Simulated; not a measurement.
# V2F4, HSE06: a self-consistent calculation at fixed positions

Program: an electronic-structure code (development build), plane waves with its own PAW datasets. The cell is a known structure type with other elements put in, at an estimated volume. It was generated, and needn't be a real material.

## Input

Lengths are in Å, energies in eV and positions fractional. Keys for the starting density, mixing and convergence are left out.

```yaml
crystal:
  lattice:
    - [4.80628, 0.0, 0.0]
    - [0.0, 4.80628, 0.0]
    - [0.0, 0.0, 3.252433]
  atoms:
    - { symbol: V, position: [0.0, 0.0, 0.0], spin: 2.0 }
    - { symbol: V, position: [0.5, 0.5, 0.5], spin: -2.0 }
    - { symbol: F, position: [0.3052, 0.3052, 0.0], spin: 0.0 }
    - { symbol: F, position: [0.1948, 0.8052, 0.5], spin: 0.0 }
    - { symbol: F, position: [0.6948, 0.6948, 0.0], spin: 0.0 }
    - { symbol: F, position: [0.8052, 0.1948, 0.5], spin: 0.0 }
kpoints:
  mp_grid: { grid: [4, 4, 6], shift: [0, 0, 0] }
magnetization:
  spin_polarized: true
scf:
  occupations: { method: fermi_dirac, width: 0.1158 }
hamiltonian:
  pseudopotentials: { kind: paw }
  xc: hse06
basis:
  ecutwfc: 420
```

## Result

- Free energy: -9062.1763 eV per cell, -1510.3627 eV per atom (its zero depends on the PAW datasets)
- Energy extrapolated to zero smearing: -9062.1763 eV per cell
- Valence electrons: 54
- k-points at the start of the run: 28
- Spin: collinear
- Total spin moment of the cell: about 0.0 μB

Electrons near each atom are the smooth valence density's integral over a sphere (radii in Å: V 1.40, F 0.96). The spheres may overlap, only waves up to 11 Å⁻¹ are summed, and the values aren't ionic charges. The spin moments are the program's own, from other spheres that don't overlap.

| Atom | Electrons | Spin moment, μB |
|---|---|---|
| V 1 | 12.20 | 2.28 |
| V 2 | 12.20 | -2.28 |
| F 3 | 6.79 | -0.01 |
| F 4 | 6.79 | 0.01 |
| F 5 | 6.79 | -0.01 |
| F 6 | 6.79 | 0.01 |

Long-wave Fourier components of the smooth valence density, as its integral over the cell times exp(-iG·r), in electrons:

| h k l | d, Å | Re | Im |
|---|---|---|---|
| 1 1 0 | 3.399 | 20.7 | 0.00 |
| 1 -1 0 | 3.399 | 20.7 | 0.00 |
| 0 1 1 | 2.694 | 8.52 | 0.00 |
| 0 1 -1 | 2.694 | 8.52 | 0.00 |
| 1 0 1 | 2.694 | 8.52 | 0.00 |
| 1 0 -1 | 2.694 | 8.52 | 0.00 |
| 0 2 0 | 2.403 | -0.46 | 0.00 |
| 2 0 0 | 2.403 | -0.46 | 0.00 |
| 1 1 1 | 2.350 | -16.6 | 0.00 |
| 1 1 -1 | 2.350 | -16.6 | 0.00 |
| 1 -1 1 | 2.350 | 16.6 | 0.00 |
| 1 -1 -1 | 2.350 | 16.6 | 0.00 |
| 1 2 0 | 2.149 | 10.4 | 0.00 |
| 1 -2 0 | 2.149 | -10.4 | 0.00 |

This state isn't known to be the ground state. A hybrid can settle in a wrong state on a partly filled d or f shell, so these values are doubtful.
